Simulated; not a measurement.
# SeSH2, Hartree-Fock: a self-consistent calculation at fixed positions

Program: an electronic-structure code (development build), plane waves with its own PAW datasets. The system is an isolated atom, molecule or cluster in a periodic box.

## Input

Lengths are in Å, energies in eV and positions fractional. Keys for the starting density, mixing and convergence are left out.

```yaml
crystal:
  lattice:
    - [9.782465, 0.0, 0.0]
    - [0.0, 10.222186, 0.0]
    - [0.0, 0.0, 8.913819]
  atoms:
    - { symbol: Se, position: [0.448781177, 0.371816532, 0.426391624] }
    - { symbol: S, position: [0.611470352, 0.519388942, 0.436983232] }
    - { symbol: H, position: [0.388529648, 0.382194789, 0.573608376] }
    - { symbol: H, position: [0.529576854, 0.628183468, 0.435754206] }
kpoints:
  mp_grid: { grid: [1, 1, 1], shift: [0, 0, 0] }
magnetization:
  spin_polarized: false
scf:
  occupations: { method: cold, width: 0.0431 }
hamiltonian:
  pseudopotentials: { kind: paw }
  xc: hf
basis:
  ecutwfc: 420
```

## Result

- Free energy: -6348.7764 eV per cell, -1587.1941 eV per atom (its zero depends on the PAW datasets)
- Valence electrons: 24
- k-points at the start of the run: 1
- Spin: not polarised

Electrons near each atom are the smooth valence density's integral over a sphere (radii in Å: Se 1.40, S 1.32, H 0.66). The spheres may overlap, only waves up to 11 Å⁻¹ are summed, and the values aren't ionic charges.

| Atom | Electrons |
|---|---|
| Se 1 | 15.19 |
| S 2 | 5.46 |
| H 3 | 0.74 |
| H 4 | 0.75 |

Long-wave Fourier components of the smooth valence density, as its integral over the cell times exp(-iG·r), in electrons:

| h k l | d, Å | Re | Im |
|---|---|---|---|
| 0 1 0 | 10.222 | -17.6 | -10.4 |
| 1 0 0 | 9.783 | -20.4 | -1.61 |
| 0 0 1 | 8.914 | -20.2 | -8.86 |
| 1 1 0 | 7.068 | 10.5 | 9.68 |
| 1 -1 0 | 7.068 | 18.9 | -9.26 |
| 0 1 1 | 6.718 | 10.8 | 15.3 |
| 0 1 -1 | 6.718 | 18.8 | 2.41 |
| 1 0 1 | 6.589 | 16.7 | 9.12 |
| 1 0 -1 | 6.589 | 17.8 | -6.23 |
| 1 1 1 | 5.538 | -5.09 | -12.4 |
| 1 1 -1 | 5.538 | -12.6 | -4.33 |
| 1 -1 1 | 5.538 | -19.7 | 0.87 |
| 1 -1 -1 | 5.538 | -12.4 | 14.8 |
| 0 2 0 | 5.111 | 4.00 | 12.6 |

This state isn't known to be the ground state.
